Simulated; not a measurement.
# Fe4As4S4, r2SCAN: a self-consistent calculation at fixed positions

Program: an electronic-structure code (development build), plane waves with its own PAW datasets. The cell is disordered. It was generated, and needn't be a real material.

## Input

Lengths are in Å, energies in eV and positions fractional. Keys for the starting density, mixing and convergence are left out.

```yaml
crystal:
  lattice:
    - [5.77088, 0.273798, 1.352784]
    - [-0.61145, 6.163358, 0.715536]
    - [0.889783, -0.419797, 5.69]
  atoms:
    - { symbol: Fe, position: [0.145403, 0.684008, 0.676293] }
    - { symbol: Fe, position: [0.746487, 0.774703, 0.086617] }
    - { symbol: Fe, position: [0.887957, 0.344605, 0.985099] }
    - { symbol: Fe, position: [0.429148, 0.436584, 0.303127] }
    - { symbol: As, position: [0.496357, 0.09476, 0.003396] }
    - { symbol: As, position: [0.24329, 0.094568, 0.724515] }
    - { symbol: As, position: [0.759292, 0.857617, 0.629935] }
    - { symbol: As, position: [0.01842, 0.582563, 0.295002] }
    - { symbol: S, position: [0.633942, 0.098913, 0.36089] }
    - { symbol: S, position: [0.05746, 0.994314, 0.218297] }
    - { symbol: S, position: [0.73135, 0.340573, 0.626231] }
    - { symbol: S, position: [0.336848, 0.433075, 0.90282] }
kpoints:
  mp_grid: { grid: [3, 3, 4], shift: [0.5, 0.0, 0.0] }
magnetization:
  spin_polarized: false
scf:
  occupations: { method: fermi_dirac, width: 0.1062 }
  lower_state_search: "off"
hamiltonian:
  pseudopotentials: { kind: paw }
  xc: r2scan
basis:
  ecutwfc: 500
```

## Result

- Free energy: -41010.9642 eV per cell, -3417.5803 eV per atom (its zero depends on the PAW datasets)
- Energy extrapolated to zero smearing: -41010.6430 eV per cell
- Valence electrons: 148
- k-points at the start of the run: 19
- Spin: not polarised

Electrons near each atom are the smooth valence density's integral over a sphere (radii in Å: Fe 1.40, As 1.40, S 1.32). The spheres may overlap, only waves up to 11 Å⁻¹ are summed, and the values aren't ionic charges.

| Atom | Electrons |
|---|---|
| Fe 1 | 15.34 |
| Fe 2 | 15.41 |
| Fe 3 | 15.46 |
| Fe 4 | 15.36 |
| As 5 | 14.24 |
| As 6 | 14.05 |
| As 7 | 14.05 |
| As 8 | 14.08 |
| S 9 | 5.54 |
| S 10 | 5.38 |
| S 11 | 5.40 |
| S 12 | 5.41 |

Long-wave Fourier components of the smooth valence density, as its integral over the cell times exp(-iG·r), in electrons:

| h k l | d, Å | Re | Im |
|---|---|---|---|
| 0 1 0 | 6.229 | -4.64 | 3.40 |
| 1 0 0 | 5.506 | 6.00 | 6.75 |
| 0 0 1 | 5.358 | 12.2 | 0.70 |
| 1 0 1 | 4.845 | 7.47 | 19.4 |
| 1 -1 0 | 4.201 | -3.20 | -11.8 |
| 0 1 1 | 4.140 | 3.14 | 5.62 |
| 1 1 0 | 4.054 | -23.7 | 25.6 |
| 0 1 -1 | 3.989 | 5.07 | -34.4 |
| 1 1 1 | 3.829 | -3.89 | -16.8 |
| 1 -1 1 | 3.820 | -3.11 | -7.52 |
| 1 0 -1 | 3.279 | -14.7 | 6.21 |
| 0 2 0 | 3.114 | -0.31 | -1.60 |
| 1 -1 -1 | 2.956 | -10.3 | 7.47 |
| 2 0 1 | 2.932 | 18.1 | -16.9 |

This state isn't known to be the ground state.
